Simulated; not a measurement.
# Rb2ReAgCl6, a composed functional: a self-consistent calculation at fixed positions

Program: an electronic-structure code (development build), plane waves with its own PAW datasets. The cell is a known structure type with other elements put in, at an estimated volume. It was generated, and needn't be a real material.

## Input

Lengths are in Å, energies in eV and positions fractional. Keys for the starting density, mixing and convergence are left out.

```yaml
crystal:
  lattice:
    - [0.0, 5.0999317, 5.0999317]
    - [5.0999317, 0.0, 5.0999317]
    - [5.0999317, 5.0999317, 0.0]
  atoms:
    - { symbol: Rb, position: [0.25, 0.25, 0.25] }
    - { symbol: Rb, position: [0.75, 0.75, 0.75] }
    - { symbol: Re, position: [0.0, 0.0, 0.0] }
    - { symbol: Ag, position: [0.5, 0.5, 0.5] }
    - { symbol: Cl, position: [0.76021, 0.23979, 0.23979] }
    - { symbol: Cl, position: [0.23979, 0.76021, 0.23979] }
    - { symbol: Cl, position: [0.23979, 0.76021, 0.76021] }
    - { symbol: Cl, position: [0.76021, 0.23979, 0.76021] }
    - { symbol: Cl, position: [0.23979, 0.23979, 0.76021] }
    - { symbol: Cl, position: [0.76021, 0.76021, 0.23979] }
kpoints:
  mp_grid: { grid: [3, 3, 3], shift: [0.0, 0.0, 0.0] }
magnetization:
  spin_polarized: false
scf:
  occupations: { method: fermi_dirac, width: 0.0758 }
  lower_state_search: "off"
hamiltonian:
  pseudopotentials: { kind: paw }
  xc: { exchange: r2scan, correlation: pbe }
basis:
  ecutwfc: 500
```

## Result

- Free energy: -31551.7665 eV per cell, -3155.1766 eV per atom (its zero depends on the PAW datasets)
- Energy extrapolated to zero smearing: -31551.6460 eV per cell
- Valence electrons: 94
- k-points at the start of the run: 4
- Spin: not polarised

Electrons near each atom are the smooth valence density's integral over a sphere (radii in Å: Rb 1.40, Re 1.40, Ag 1.40, Cl 1.28). The spheres may overlap, only waves up to 11 Å⁻¹ are summed, and the values aren't ionic charges.

| Atom | Electrons |
|---|---|
| Rb 1 | 7.45 |
| Rb 2 | 7.45 |
| Re 3 | 13.42 |
| Ag 4 | 17.91 |
| Cl 5 | 6.29 |
| Cl 6 | 6.29 |
| Cl 7 | 6.29 |
| Cl 8 | 6.29 |
| Cl 9 | 6.29 |
| Cl 10 | 6.29 |

Long-wave Fourier components of the smooth valence density, as its integral over the cell times exp(-iG·r), in electrons:

| h k l | d, Å | Re | Im |
|---|---|---|---|
| 0 0 1 | 5.889 | -2.05 | 0.00 |
| 0 1 0 | 5.889 | -2.05 | 0.00 |
| 1 0 0 | 5.889 | -2.05 | 0.00 |
| 1 1 1 | 5.889 | -2.05 | 0.00 |
| 0 1 1 | 5.100 | 26.2 | 0.00 |
| 1 0 1 | 5.100 | 26.2 | 0.00 |
| 1 1 0 | 5.100 | 26.2 | 0.00 |
| 0 1 -1 | 3.606 | 25.2 | 0.00 |
| 1 0 -1 | 3.606 | 25.2 | 0.00 |
| 1 1 2 | 3.606 | 25.2 | 0.00 |
| 1 -1 0 | 3.606 | 25.2 | 0.00 |
| 1 2 1 | 3.606 | 25.2 | 0.00 |
| 2 1 1 | 3.606 | 25.2 | 0.00 |
| 0 1 2 | 3.075 | -4.99 | 0.00 |

This state isn't known to be the ground state.
